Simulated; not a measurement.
# Li2S2H2, r2SCAN: a self-consistent calculation at fixed positions

Program: an electronic-structure code (development build), plane waves with its own PAW datasets. The cell is a crystal's, with a point defect. It was generated, and needn't be a real material. It carries a charge of +1 e.

## Input

Lengths are in Å, energies in eV and positions fractional. Keys for the starting density, mixing and convergence are left out.

```yaml
crystal:
  lattice:
    - [-6.180732, 0.00087, -0.009243]
    - [0.004536, -2.816947, 2.765322]
    - [0.003743, 2.810169, 2.758416]
  atoms:
    - { symbol: Li, position: [0.508834, 0.510986, 0.525505] }
    - { symbol: S, position: [0.998307, 0.500693, 0.502306] }
    - { symbol: Li, position: [0.251097, 0.469942, 0.010724] }
    - { symbol: S, position: [0.759809, 0.01201, 0.488913] }
    - { symbol: H, position: [0.740788, 0.981548, 0.150019] }
    - { symbol: H, position: [0.238857, 0.129813, 0.953584] }
kpoints:
  mp_grid: { grid: [3, 5, 5], shift: [0.5, 0.5, 0.5] }
magnetization:
  spin_polarized: false
scf:
  occupations: { method: fermi_dirac, width: 0.0131 }
  lower_state_search: "off"
hamiltonian:
  pseudopotentials: { kind: paw }
  xc: r2scan
total_charge: 1
basis:
  ecutwfc: 500
```

## Result

- Free energy: -2254.5967 eV per cell, -375.7661 eV per atom (its zero depends on the PAW datasets)
- Energy extrapolated to zero smearing: -2254.5956 eV per cell
- Valence electrons: 19
- k-points at the start of the run: 38
- Spin: not polarised

Electrons near each atom are the smooth valence density's integral over a sphere (radii in Å: Li 1.40, S 1.32, H 0.66). The spheres may overlap, only waves up to 11 Å⁻¹ are summed, and the values aren't ionic charges.

| Atom | Electrons |
|---|---|
| Li 1 | 2.37 |
| S 2 | 4.93 |
| Li 3 | 2.97 |
| S 4 | 5.31 |
| H 5 | 0.74 |
| H 6 | 0.61 |

Long-wave Fourier components of the smooth valence density, as the integral over the cell of the density times exp(-iG·r), in electrons:

| h k l | d, Å | Re | Im |
|---|---|---|---|
| 1 0 0 | 6.181 | 2.89 | 2.35 |
| 0 1 0 | 3.947 | -2.68 | -1.19 |
| 0 0 1 | 3.937 | -5.77 | -0.32 |
| 1 -1 0 | 3.330 | -0.25 | 4.72 |
| 1 0 -1 | 3.324 | -1.91 | -5.23 |
| 1 1 0 | 3.323 | -2.07 | 4.56 |
| 1 0 1 | 3.318 | -0.22 | -5.75 |
| 2 0 0 | 3.090 | -1.46 | -0.05 |
| 0 1 -1 | 2.814 | 0.58 | -0.10 |
| 0 1 1 | 2.762 | 0.87 | -1.49 |
| 1 -1 1 | 2.561 | 1.79 | 0.07 |
| 1 1 -1 | 2.561 | -1.79 | -0.24 |
| 1 -1 -1 | 2.524 | 0.06 | -0.56 |
| 1 1 1 | 2.519 | -0.13 | 0.12 |

This state isn't known to be the ground state.
